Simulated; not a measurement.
# AuMg, r2SCAN with spin-orbit coupling: a self-consistent calculation at fixed positions

Program: an electronic-structure code (development build), plane waves with its own PAW datasets. The cell is a known structure type with other elements put in, at an estimated volume. It was generated, and needn't be a real material.

## Input

Lengths are in Å, energies in eV and positions fractional. Keys for the starting density, mixing and convergence are left out.

```yaml
crystal:
  lattice:
    - [3.233042, 0.0, 0.0]
    - [0.0, 3.233042, 0.0]
    - [0.0, 0.0, 3.233042]
  atoms:
    - { symbol: Au, position: [0.0, 0.0, 0.0] }
    - { symbol: Mg, position: [0.5, 0.5, 0.5] }
kpoints:
  mp_grid: { grid: [6, 6, 6], shift: [0.5, 0.5, 0.5] }
magnetization:
  noncollinear: true
  spin_orbit: true
scf:
  occupations: { method: fermi_dirac, width: 0.0273 }
hamiltonian:
  pseudopotentials: { kind: paw_fr }
  xc: r2scan
basis:
  ecutwfc: 500
```

## Result

- Free energy: -15066.1210 eV per cell, -7533.0605 eV per atom (its zero depends on the PAW datasets)
- Energy extrapolated to zero smearing: -15066.1189 eV per cell
- Valence electrons: 29
- k-points at the start of the run: 10
- Spin: spinor wavefunctions, with every site's spin moment under 0.01 μB

Electrons near each atom are the smooth valence density's integral over a sphere (radii in Å: Au 1.40, Mg 1.40). The spheres may overlap, only waves up to 11 Å⁻¹ are summed, and the values aren't ionic charges.

| Atom | Electrons |
|---|---|
| Au 1 | 17.96 |
| Mg 2 | 9.12 |

Long-wave Fourier components of the smooth valence density, as its integral over the cell times exp(-iG·r), in electrons:

| h k l | d, Å | Re | Im |
|---|---|---|---|
| 0 0 1 | 3.233 | 5.16 | 0.00 |
| 0 1 0 | 3.233 | 5.16 | 0.00 |
| 1 0 0 | 3.233 | 5.16 | 0.00 |
| 0 1 1 | 2.286 | 14.8 | 0.00 |
| 0 1 -1 | 2.286 | 14.8 | 0.00 |
| 1 0 1 | 2.286 | 14.8 | 0.00 |
| 1 0 -1 | 2.286 | 14.8 | 0.00 |
| 1 1 0 | 2.286 | 14.8 | 0.00 |
| 1 -1 0 | 2.286 | 14.8 | 0.00 |
| 1 1 1 | 1.867 | 0.67 | 0.00 |
| 1 1 -1 | 1.867 | 0.67 | 0.00 |
| 1 -1 1 | 1.867 | 0.67 | 0.00 |
| 1 -1 -1 | 1.867 | 0.67 | 0.00 |
| 0 0 2 | 1.617 | 9.49 | 0.00 |

This state isn't known to be the ground state.
